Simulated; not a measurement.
# FeO2, a composed functional: a self-consistent calculation at fixed positions

Program: an electronic-structure code (development build), plane waves with its own PAW datasets. The cell is a crystal's, with a point defect. It was generated, and needn't be a real material.

## Input

Lengths are in Å, energies in eV and positions fractional. Keys for the starting density, mixing and convergence are left out.

```yaml
crystal:
  lattice:
    - [0.818895, -2.953548, -0.034598]
    - [5.091804, 2.839258, 0.071609]
    - [0.04611, -1.535897, 2.591746]
  atoms:
    - { symbol: Fe, position: [0.502877, 0.500857, 0.506516], spin: 4.0 }
    - { symbol: O, position: [0.124361, 0.333078, 0.104383], spin: 0.0 }
    - { symbol: O, position: [0.872103, 0.655999, 0.896333], spin: 0.0 }
kpoints:
  mp_grid: { grid: [7, 3, 7], shift: [0, 0, 0] }
magnetization:
  spin_polarized: true
scf:
  occupations: { method: fermi_dirac }
hamiltonian:
  pseudopotentials: { kind: paw }
  xc: { preset: r2scan0, exx: 0.192 }
basis:
  ecutwfc: 500
```

## Result

- Free energy: -5618.6156 eV per cell, -1872.8719 eV per atom (its zero depends on the PAW datasets)
- Energy extrapolated to zero smearing: -5618.6154 eV per cell
- Valence electrons: 28
- k-points at the start of the run: 74
- Spin: collinear
- Total spin moment of the cell: about 4.0 μB

Electrons near each atom are the smooth valence density's integral over a sphere (radii in Å: Fe 1.40, O 0.95). The spheres may overlap, only waves up to 11 Å⁻¹ are summed, and the values aren't ionic charges. The spin moments are the program's own, from other spheres that don't overlap.

| Atom | Electrons | Spin moment, μB |
|---|---|---|
| Fe 1 | 15.97 | 3.66 |
| O 2 | 5.64 | -0.05 |
| O 3 | 5.68 | 0.08 |

Long-wave Fourier components of the smooth valence density, as its integral over the cell times exp(-iG·r), in electrons:

| h k l | d, Å | Re | Im |
|---|---|---|---|
| 0 1 0 | 5.618 | -19.8 | -0.12 |
| 0 2 0 | 2.809 | 7.03 | -0.38 |
| 1 0 0 | 2.650 | -4.52 | 0.26 |
| 0 0 1 | 2.612 | -3.70 | 0.42 |
| 1 -1 1 | 2.573 | -3.86 | 0.37 |
| 1 -1 0 | 2.548 | 11.9 | -0.20 |
| 1 0 1 | 2.524 | 10.9 | -0.54 |
| 0 1 -1 | 2.495 | 10.6 | 0.38 |
| 1 1 0 | 2.269 | 2.33 | -0.53 |
| 0 1 1 | 2.260 | 2.67 | -0.64 |
| 1 -2 1 | 2.190 | 2.62 | -0.07 |
| 1 1 1 | 2.102 | -14.5 | 0.30 |
| 1 -2 0 | 2.089 | -14.6 | 0.41 |
| 0 2 -1 | 2.049 | -14.1 | -0.65 |

This state isn't known to be the ground state. A hybrid can settle in a wrong state on a partly filled d or f shell, so these values are doubtful.
